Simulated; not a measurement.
# K4N4C4S4, PBE: a self-consistent calculation at fixed positions

Program: an electronic-structure code (development build), plane waves with its own PAW datasets. The cell is strained, with displaced atoms. It was generated, and needn't be a real material.

## Input

Lengths are in Å, energies in eV and positions fractional. Keys for the starting density, mixing and convergence are left out.

```yaml
crystal:
  lattice:
    - [6.665849, -0.030222, 0.023923]
    - [-0.034397, 7.659402, 0.014187]
    - [0.023833, 0.012418, 6.713783]
  atoms:
    - { symbol: K, position: [0.209218, 0.003037, 0.741921] }
    - { symbol: K, position: [0.791393, 0.507958, 0.249651] }
    - { symbol: K, position: [0.791537, 0.999329, 0.249944] }
    - { symbol: K, position: [0.20733, 0.502787, 0.747681] }
    - { symbol: "N", position: [0.082182, 0.240126, 0.402847] }
    - { symbol: "N", position: [0.924239, 0.250509, 0.899506] }
    - { symbol: "N", position: [0.076854, 0.745881, 0.104127] }
    - { symbol: "N", position: [0.923915, 0.749461, 0.596781] }
    - { symbol: C, position: [0.202705, 0.238058, 0.27247] }
    - { symbol: C, position: [0.799721, 0.251346, 0.772172] }
    - { symbol: C, position: [0.210047, 0.747509, 0.221538] }
    - { symbol: C, position: [0.796751, 0.744534, 0.724442] }
    - { symbol: S, position: [0.380022, 0.249231, 0.092703] }
    - { symbol: S, position: [0.605382, 0.239954, 0.596082] }
    - { symbol: S, position: [0.382376, 0.75102, 0.404229] }
    - { symbol: S, position: [0.618694, 0.754749, 0.907272] }
kpoints:
  mp_grid: { grid: [3, 3, 3], shift: [0.0, 0.5, 0.0] }
magnetization:
  spin_polarized: false
scf:
  occupations: { method: fermi_dirac }
  lower_state_search: "off"
hamiltonian:
  pseudopotentials: { kind: paw }
  xc: pbe
basis:
  ecutwfc: 420
```

## Result

- Free energy: -12305.2260 eV per cell, -769.0766 eV per atom (its zero depends on the PAW datasets)
- Energy extrapolated to zero smearing: -12305.2260 eV per cell
- Valence electrons: 96
- k-points at the start of the run: 14
- Spin: not polarised

Electrons near each atom are the smooth valence density's integral over a sphere (radii in Å: K 1.40, N 1.02, C 1.06, S 1.32). The spheres may overlap, only waves up to 11 Å⁻¹ are summed, and the values aren't ionic charges.

| Atom | Electrons |
|---|---|
| K 1 | 7.83 |
| K 2 | 7.82 |
| K 3 | 7.82 |
| K 4 | 7.82 |
| N 5 | 5.28 |
| N 6 | 5.25 |
| N 7 | 5.27 |
| N 8 | 5.24 |
| C 9 | 4.74 |
| C 10 | 4.59 |
| C 11 | 4.71 |
| C 12 | 4.65 |
| S 13 | 5.58 |
| S 14 | 5.45 |
| S 15 | 5.58 |
| S 16 | 5.55 |

Long-wave Fourier components of the smooth valence density, as its integral over the cell times exp(-iG·r), in electrons:

| h k l | d, Å | Re | Im |
|---|---|---|---|
| 0 1 0 | 7.659 | 0.77 | 0.43 |
| 0 0 1 | 6.714 | -0.50 | -0.09 |
| 1 0 0 | 6.665 | 13.1 | -0.57 |
| 0 1 1 | 5.058 | 0.04 | -0.24 |
| 1 -1 0 | 5.051 | 0.54 | -0.36 |
| 0 1 -1 | 5.039 | -1.52 | 0.21 |
| 1 1 0 | 5.006 | -1.13 | 0.02 |
| 1 0 1 | 4.747 | 3.35 | 0.59 |
| 1 0 -1 | 4.713 | -3.46 | 0.55 |
| 1 -1 1 | 4.042 | 0.27 | 0.04 |
| 1 -1 -1 | 4.030 | 0.72 | 1.22 |
| 1 1 1 | 4.028 | -1.16 | -0.14 |
| 1 1 -1 | 3.998 | -0.79 | 0.26 |
| 0 2 0 | 3.830 | -17.0 | -2.58 |

This state isn't known to be the ground state.
